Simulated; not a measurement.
# Cl10Pa2, a composed functional: a self-consistent calculation at fixed positions

Program: an electronic-structure code (development build), plane waves with its own PAW datasets. The cell is disordered. It was generated, and needn't be a real material.

## Input

Lengths are in Å, energies in eV and positions fractional. Keys for the starting density, mixing and convergence are left out.

```yaml
crystal:
  lattice:
    - [6.656924, -0.387251, 0.121185]
    - [-0.152565, 8.636855, -0.215702]
    - [0.96597, 0.372078, 6.552578]
  atoms:
    - { symbol: Cl, position: [0.608789, 0.751607, 0.394596] }
    - { symbol: Cl, position: [0.23443, 0.149993, 0.124608] }
    - { symbol: Cl, position: [0.893169, 0.016135, 0.405008] }
    - { symbol: Cl, position: [0.259497, 0.826579, 0.048229] }
    - { symbol: Cl, position: [0.526858, 0.117327, 0.76713] }
    - { symbol: Cl, position: [0.275701, 0.934486, 0.50149] }
    - { symbol: Cl, position: [0.963573, 0.417151, 0.961147] }
    - { symbol: Cl, position: [0.56893, 0.198517, 0.34058] }
    - { symbol: Cl, position: [0.066219, 0.148306, 0.753958] }
    - { symbol: Cl, position: [0.629482, 0.452585, 0.597035] }
    - { symbol: Pa, position: [0.162284, 0.49475, 0.416515] }
    - { symbol: Pa, position: [0.784691, 0.782134, 0.865636] }
kpoints:
  mp_grid: { grid: [3, 2, 3], shift: [0.0, 0.0, 0.0] }
magnetization:
  spin_polarized: false
scf:
  occupations: { method: fermi_dirac }
  lower_state_search: "off"
hamiltonian:
  pseudopotentials: { kind: paw }
  xc: { exchange: r2scan, correlation: pbe }
basis:
  ecutwfc: 500
```

## Result

- Free energy: -38146.1301 eV per cell, -3178.8442 eV per atom (its zero depends on the PAW datasets)
- Energy extrapolated to zero smearing: -38145.7467 eV per cell
- Valence electrons: 96
- k-points at the start of the run: 10
- Spin: not polarised

Electrons near each atom are the smooth valence density's integral over a sphere (radii in Å: Cl 1.28, Pa 1.40). The spheres may overlap, only waves up to 11 Å⁻¹ are summed, and the values aren't ionic charges.

| Atom | Electrons |
|---|---|
| Cl 1 | 6.14 |
| Cl 2 | 6.00 |
| Cl 3 | 6.04 |
| Cl 4 | 6.12 |
| Cl 5 | 6.02 |
| Cl 6 | 6.02 |
| Cl 7 | 6.11 |
| Cl 8 | 6.02 |
| Cl 9 | 6.07 |
| Cl 10 | 6.14 |
| Pa 11 | 9.39 |
| Pa 12 | 9.36 |

Long-wave Fourier components of the smooth valence density, as its integral over the cell times exp(-iG·r), in electrons:

| h k l | d, Å | Re | Im |
|---|---|---|---|
| 0 1 0 | 8.608 | 9.60 | -1.74 |
| 1 0 0 | 6.561 | 2.20 | -2.33 |
| 0 0 1 | 6.543 | -9.27 | 1.24 |
| 1 -1 0 | 5.437 | 1.67 | -2.24 |
| 0 1 1 | 5.317 | 3.20 | 3.00 |
| 0 1 -1 | 5.107 | 2.02 | 0.97 |
| 1 0 1 | 5.063 | -1.48 | 0.85 |
| 1 1 0 | 5.024 | -9.63 | -5.00 |
| 1 -1 1 | 4.424 | 3.39 | 0.52 |
| 1 1 1 | 4.307 | -5.19 | -8.81 |
| 0 2 0 | 4.304 | 1.05 | -0.15 |
| 1 0 -1 | 4.296 | 17.3 | -3.44 |
| 1 -1 -1 | 3.975 | -5.92 | -8.26 |
| 1 -2 0 | 3.742 | 11.2 | -11.4 |

This state isn't known to be the ground state.
